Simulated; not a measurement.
# Cr2P2O8, a composed functional: a self-consistent calculation at fixed positions

Program: an electronic-structure code (development build), plane waves with its own PAW datasets. The cell is a known structure type with other elements put in, at an estimated volume. It was generated, and needn't be a real material.

## Input

Lengths are in Å, energies in eV and positions fractional. Keys for the starting density, mixing and convergence are left out.

```yaml
crystal:
  lattice:
    - [2.53087203, 4.38359745, 0.0]
    - [-2.53087203, 4.38359745, 0.0]
    - [0.0, 0.0, 8.28540729]
  atoms:
    - { symbol: Cr, position: [0.33333, 0.33334, 0.0625] }
    - { symbol: Cr, position: [0.66666, 0.66667, 0.5625] }
    - { symbol: P, position: [0.33333, 0.33334, 0.4365] }
    - { symbol: P, position: [0.66666, 0.66667, 0.9365] }
    - { symbol: O, position: [0.33333, 0.33334, 0.2616] }
    - { symbol: O, position: [0.66666, 0.66667, 0.7616] }
    - { symbol: O, position: [0.5109, 0.9782, 0.9954] }
    - { symbol: O, position: [0.0218, 0.4891, 0.4954] }
    - { symbol: O, position: [0.5109, 0.5109, 0.9954] }
    - { symbol: O, position: [0.4891, 0.0218, 0.4954] }
    - { symbol: O, position: [0.9782, 0.5109, 0.9954] }
    - { symbol: O, position: [0.4891, 0.4891, 0.4954] }
kpoints:
  mp_grid: { grid: [4, 4, 2], shift: [0.0, 0.0, 0.5] }
magnetization:
  spin_polarized: false
scf:
  occupations: { method: gaussian, width: 0.0171 }
  lower_state_search: "off"
hamiltonian:
  pseudopotentials: { kind: paw }
  xc: { exchange: { rpw86: 0.51, b88: 0.49 }, correlation: pbe }
basis:
  ecutwfc: 420
```

## Result

- Free energy: -12875.0808 eV per cell, -1072.9234 eV per atom (its zero depends on the PAW datasets)
- Energy extrapolated to zero smearing: -12875.0799 eV per cell
- Valence electrons: 86
- k-points at the start of the run: 4
- Spin: not polarised

Electrons near each atom are the smooth valence density's integral over a sphere (radii in Å: Cr 1.40, P 1.39, O 0.95). The spheres may overlap, only waves up to 11 Å⁻¹ are summed, and the values aren't ionic charges.

| Atom | Electrons |
|---|---|
| Cr 1 | 16.86 |
| Cr 2 | 16.86 |
| P 3 | 11.78 |
| P 4 | 11.78 |
| O 5 | 6.17 |
| O 6 | 6.17 |
| O 7 | 6.17 |
| O 8 | 6.17 |
| O 9 | 6.17 |
| O 10 | 6.17 |
| O 11 | 6.17 |
| O 12 | 6.17 |

Long-wave Fourier components of the smooth valence density, as its integral over the cell times exp(-iG·r), in electrons:

| h k l | d, Å | Re | Im |
|---|---|---|---|
| 0 1 0 | 4.384 | -30.0 | 0.00 |
| 1 0 0 | 4.384 | -30.0 | 0.00 |
| 1 1 0 | 4.384 | -30.0 | 0.00 |
| 0 0 2 | 4.143 | 40.1 | -8.41 |
| 0 1 1 | 3.875 | -17.6 | -9.80 |
| 0 1 -1 | 3.875 | 17.6 | -9.80 |
| 1 0 1 | 3.875 | -17.6 | -9.80 |
| 1 0 -1 | 3.875 | 17.6 | -9.80 |
| 1 1 1 | 3.875 | 17.6 | 9.80 |
| 1 1 -1 | 3.875 | -17.6 | 9.80 |
| 0 1 2 | 3.011 | -12.3 | 4.34 |
| 0 1 -2 | 3.011 | -12.3 | -4.34 |
| 1 0 2 | 3.011 | -12.3 | 4.34 |
| 1 0 -2 | 3.011 | -12.3 | -4.34 |

This state isn't known to be the ground state.
